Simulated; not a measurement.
# Pt4Ge4FeSnAg2S4, r2SCAN: a self-consistent calculation at fixed positions

Program: an electronic-structure code (development build), plane waves with its own PAW datasets. The cell is a stack of two films. It was generated, and needn't be a real material.

## Input

Lengths are in Å, energies in eV and positions fractional. Keys for the starting density, mixing and convergence are left out.

```yaml
crystal:
  lattice:
    - [5.826016, 0.108336, 0.029229]
    - [-0.111698, -5.9467, -0.032563]
    - [0.051932, 0.056113, 10.342591]
  atoms:
    - { symbol: Pt, position: [0.399147, 0.466142, 0.261489] }
    - { symbol: Pt, position: [0.384316, 0.097941, 0.08258] }
    - { symbol: Pt, position: [0.8375, 0.958005, 0.106312] }
    - { symbol: Pt, position: [0.859674, 0.548371, 0.295047] }
    - { symbol: Ge, position: [0.573421, 0.923648, 0.283267] }
    - { symbol: Ge, position: [0.193424, 0.710318, 0.084367] }
    - { symbol: Ge, position: [0.650714, 0.368942, 0.094] }
    - { symbol: Ge, position: [0.067109, 0.213918, 0.279421] }
    - { symbol: Fe, position: [0.318969, 0.17974, 0.490059] }
    - { symbol: Sn, position: [0.837484, 0.652797, 0.48682] }
    - { symbol: Ag, position: [0.311057, 0.654846, 0.752375] }
    - { symbol: Ag, position: [0.790977, 0.168866, 0.753654] }
    - { symbol: S, position: [0.092038, 0.867648, 0.905207] }
    - { symbol: S, position: [0.547907, 0.939024, 0.64265] }
    - { symbol: S, position: [0.563656, 0.429151, 0.887279] }
    - { symbol: S, position: [0.049677, 0.416494, 0.631859] }
kpoints:
  mp_grid: { grid: [3, 3, 2], shift: [0.0, 0.5, 0.5] }
magnetization:
  spin_polarized: false
scf:
  occupations: { method: fermi_dirac, width: 0.0472 }
  lower_state_search: "off"
hamiltonian:
  pseudopotentials: { kind: paw }
  xc: r2scan
total_charge: -1
basis:
  ecutwfc: 500
```

## Result

- Free energy: -96698.1125 eV per cell, -6043.6320 eV per atom (its zero depends on the PAW datasets)
- Energy extrapolated to zero smearing: -96698.0797 eV per cell
- Valence electrons: 221
- k-points at the start of the run: 9
- Spin: not polarised

Electrons near each atom are the smooth valence density's integral over a sphere (radii in Å: Pt 1.40, Ge 1.40, Fe 1.40, Sn 1.40, Ag 1.40, S 1.32). The spheres may overlap, only waves up to 11 Å⁻¹ are summed, and the values aren't ionic charges.

| Atom | Electrons |
|---|---|
| Pt 1 | 17.13 |
| Pt 2 | 17.22 |
| Pt 3 | 17.08 |
| Pt 4 | 17.57 |
| Ge 5 | 12.91 |
| Ge 6 | 13.08 |
| Ge 7 | 13.60 |
| Ge 8 | 13.10 |
| Fe 9 | 15.10 |
| Sn 10 | 12.83 |
| Ag 11 | 18.26 |
| Ag 12 | 18.23 |
| S 13 | 5.44 |
| S 14 | 5.41 |
| S 15 | 5.39 |
| S 16 | 5.47 |

Long-wave Fourier components of the smooth valence density, as its integral over the cell times exp(-iG·r), in electrons:

| h k l | d, Å | Re | Im |
|---|---|---|---|
| 0 0 1 | 10.342 | 13.6 | -43.7 |
| 0 1 0 | 5.943 | -2.65 | -10.4 |
| 1 0 0 | 5.823 | -11.3 | 1.39 |
| 0 1 -1 | 5.177 | 20.4 | -1.23 |
| 0 0 2 | 5.171 | -35.0 | -24.9 |
| 0 1 1 | 5.130 | 9.50 | 8.09 |
| 1 0 1 | 5.095 | -2.75 | 2.05 |
| 1 0 -1 | 5.053 | -12.5 | -2.43 |
| 1 -1 0 | 4.239 | -8.41 | -2.90 |
| 1 1 0 | 4.084 | 0.77 | 14.3 |
| 1 -1 1 | 3.943 | -32.7 | -30.9 |
| 0 1 -2 | 3.922 | 20.0 | 19.2 |
| 1 -1 -1 | 3.902 | 8.20 | 23.4 |
| 1 0 2 | 3.885 | -0.25 | -2.61 |

This state isn't known to be the ground state.
